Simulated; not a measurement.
# Rb3Sc3S6, RPBE: a self-consistent calculation at fixed positions

Program: an electronic-structure code (development build), plane waves with its own PAW datasets. The cell is a slab in vacuum. It was generated, and needn't be a real material.

## Input

Lengths are in Å, energies in eV and positions fractional. Keys for the starting density, mixing and convergence are left out.

```yaml
crystal:
  lattice:
    - [3.836686, 0.0, 0.0]
    - [-0.245939, 8.07407, 0.0]
    - [0.0, 0.0, 25.34007774]
  atoms:
    - { symbol: Rb, position: [0.157607, 0.029752, 0.34019773] }
    - { symbol: Rb, position: [0.591608, 0.130418, 0.46603757] }
    - { symbol: Rb, position: [0.069465, 0.197164, 0.59152534] }
    - { symbol: Sc, position: [0.593508, 0.52354, 0.33543701] }
    - { symbol: Sc, position: [0.107435, 0.591927, 0.46578779] }
    - { symbol: Sc, position: [0.563732, 0.691221, 0.59433078] }
    - { symbol: S, position: [0.635914, 0.756846, 0.40336187] }
    - { symbol: S, position: [0.059796, 0.839662, 0.53297886] }
    - { symbol: S, position: [0.594773, 0.953716, 0.66456299] }
    - { symbol: S, position: [0.078494, 0.357882, 0.39739968] }
    - { symbol: S, position: [0.569227, 0.479243, 0.52056231] }
    - { symbol: S, position: [0.081293, 0.547104, 0.6506759] }
kpoints:
  mp_grid: { grid: [5, 3, 1], shift: [0.0, 0.5, 0.0] }
magnetization:
  spin_polarized: false
scf:
  occupations: { method: fermi_dirac }
  lower_state_search: "off"
hamiltonian:
  pseudopotentials: { kind: paw }
  xc: rpbe
efield:
  axis: 3
  dipole_correction: true
basis:
  ecutwfc: 420
```

## Result

- Free energy: -21688.3514 eV per cell, -1807.3626 eV per atom (its zero depends on the PAW datasets)
- Energy extrapolated to zero smearing: -21688.1862 eV per cell
- Valence electrons: 96
- k-points at the start of the run: 8
- Spin: not polarised

Electrons near each atom are the smooth valence density's integral over a sphere (radii in Å: Rb 1.40, Sc 1.40, S 1.32). The spheres may overlap, only waves up to 11 Å⁻¹ are summed, and the values aren't ionic charges.

| Atom | Electrons |
|---|---|
| Rb 1 | 7.48 |
| Rb 2 | 7.50 |
| Rb 3 | 7.49 |
| Sc 4 | 9.27 |
| Sc 5 | 9.49 |
| Sc 6 | 9.40 |
| S 7 | 5.32 |
| S 8 | 5.33 |
| S 9 | 4.97 |
| S 10 | 5.37 |
| S 11 | 5.45 |
| S 12 | 5.14 |

Long-wave Fourier components of the smooth valence density, as its integral over the cell times exp(-iG·r), in electrons:

| h k l | d, Å | Re | Im |
|---|---|---|---|
| 0 0 1 | 25.340 | -73.8 | -5.05 |
| 0 0 2 | 12.670 | 26.0 | 3.92 |
| 0 0 3 | 8.447 | 11.1 | 1.94 |
| 0 1 0 | 8.074 | -12.0 | 9.97 |
| 0 1 1 | 7.693 | 5.98 | -3.61 |
| 0 1 -1 | 7.693 | 14.0 | -12.0 |
| 0 1 2 | 6.809 | -0.16 | -1.28 |
| 0 1 -2 | 6.809 | -10.7 | 7.41 |
| 0 0 4 | 6.335 | -17.4 | -5.53 |
| 0 1 3 | 5.837 | -2.29 | 2.06 |
| 0 1 -3 | 5.837 | 4.74 | -0.61 |
| 0 0 5 | 5.068 | 2.99 | 2.01 |
| 0 1 4 | 4.984 | 1.47 | -0.98 |
| 0 1 -4 | 4.984 | -0.23 | -2.40 |

This state isn't known to be the ground state.
